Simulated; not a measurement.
# Ca2O4H4, r2SCAN: a self-consistent calculation at fixed positions

Program: an electronic-structure code (development build), plane waves with its own PAW datasets. The cell is a known structure type with other elements put in, at an estimated volume, with no exact symmetry. It was generated, and needn't be a real material.

## Input

Lengths are in Å, energies in eV and positions fractional. Keys for the starting density, mixing and convergence are left out.

```yaml
crystal:
  lattice:
    - [0.04488937, 6.4264588, -0.04674534]
    - [-3.66901731, -0.02592237, 0.00426672]
    - [-0.00582975, -0.03687259, 4.99066499]
  atoms:
    - { symbol: Ca, position: [0.99695, 0.998679, 0.004482] }
    - { symbol: Ca, position: [0.500164, 0.502589, 0.998093] }
    - { symbol: O, position: [0.332239, 0.005103, 0.747067] }
    - { symbol: O, position: [0.836386, 0.499844, 0.748658] }
    - { symbol: O, position: [0.167342, 0.497565, 0.257382] }
    - { symbol: O, position: [0.668706, 0.00427, 0.255236] }
    - { symbol: H, position: [0.335738, 0.998162, 0.55146] }
    - { symbol: H, position: [0.829779, 0.497402, 0.549863] }
    - { symbol: H, position: [0.167015, 0.499617, 0.449163] }
    - { symbol: H, position: [0.66569, 0.994749, 0.446866] }
kpoints:
  mp_grid: { grid: [3, 5, 4], shift: [0.5, 0.5, 0.5] }
magnetization:
  spin_polarized: false
scf:
  occupations: { method: fermi_dirac, width: 0.095 }
  lower_state_search: "off"
hamiltonian:
  pseudopotentials: { kind: paw }
  xc: r2scan
basis:
  ecutwfc: 500
```

## Result

- Free energy: -5990.7523 eV per cell, -599.0752 eV per atom (its zero depends on the PAW datasets)
- Energy extrapolated to zero smearing: -5990.7523 eV per cell
- Valence electrons: 48
- k-points at the start of the run: 30
- Spin: not polarised

Electrons near each atom are the smooth valence density's integral over a sphere (radii in Å: Ca 1.40, O 0.95, H 0.66). The spheres may overlap, only waves up to 11 Å⁻¹ are summed, and the values aren't ionic charges.

| Atom | Electrons |
|---|---|
| Ca 1 | 8.39 |
| Ca 2 | 8.39 |
| O 3 | 5.83 |
| O 4 | 5.82 |
| O 5 | 5.85 |
| O 6 | 5.85 |
| H 7 | 1.03 |
| H 8 | 0.99 |
| H 9 | 1.08 |
| H 10 | 1.08 |

Long-wave Fourier components of the smooth valence density, as the integral over the cell of the density times exp(-iG·r), in electrons:

| h k l | d, Å | Re | Im |
|---|---|---|---|
| 1 0 0 | 6.426 | 0.15 | 0.12 |
| 0 0 1 | 4.990 | 11.9 | -0.13 |
| 1 0 -1 | 3.970 | -0.10 | 0.44 |
| 1 0 1 | 3.914 | 0.10 | 0.05 |
| 0 1 0 | 3.669 | 0.00 | -0.21 |
| 2 0 0 | 3.213 | 1.19 | 0.34 |
| 1 -1 0 | 3.205 | 1.32 | 0.15 |
| 1 1 0 | 3.167 | 1.13 | 0.22 |
| 0 1 1 | 2.959 | -0.02 | -0.08 |
| 0 1 -1 | 2.953 | 0.05 | 0.37 |
| 2 0 -1 | 2.720 | 26.8 | 0.24 |
| 1 -1 -1 | 2.708 | -3.96 | -0.03 |
| 1 -1 1 | 2.686 | 26.6 | -0.10 |
| 2 0 1 | 2.683 | -3.84 | 0.52 |

This state isn't known to be the ground state.
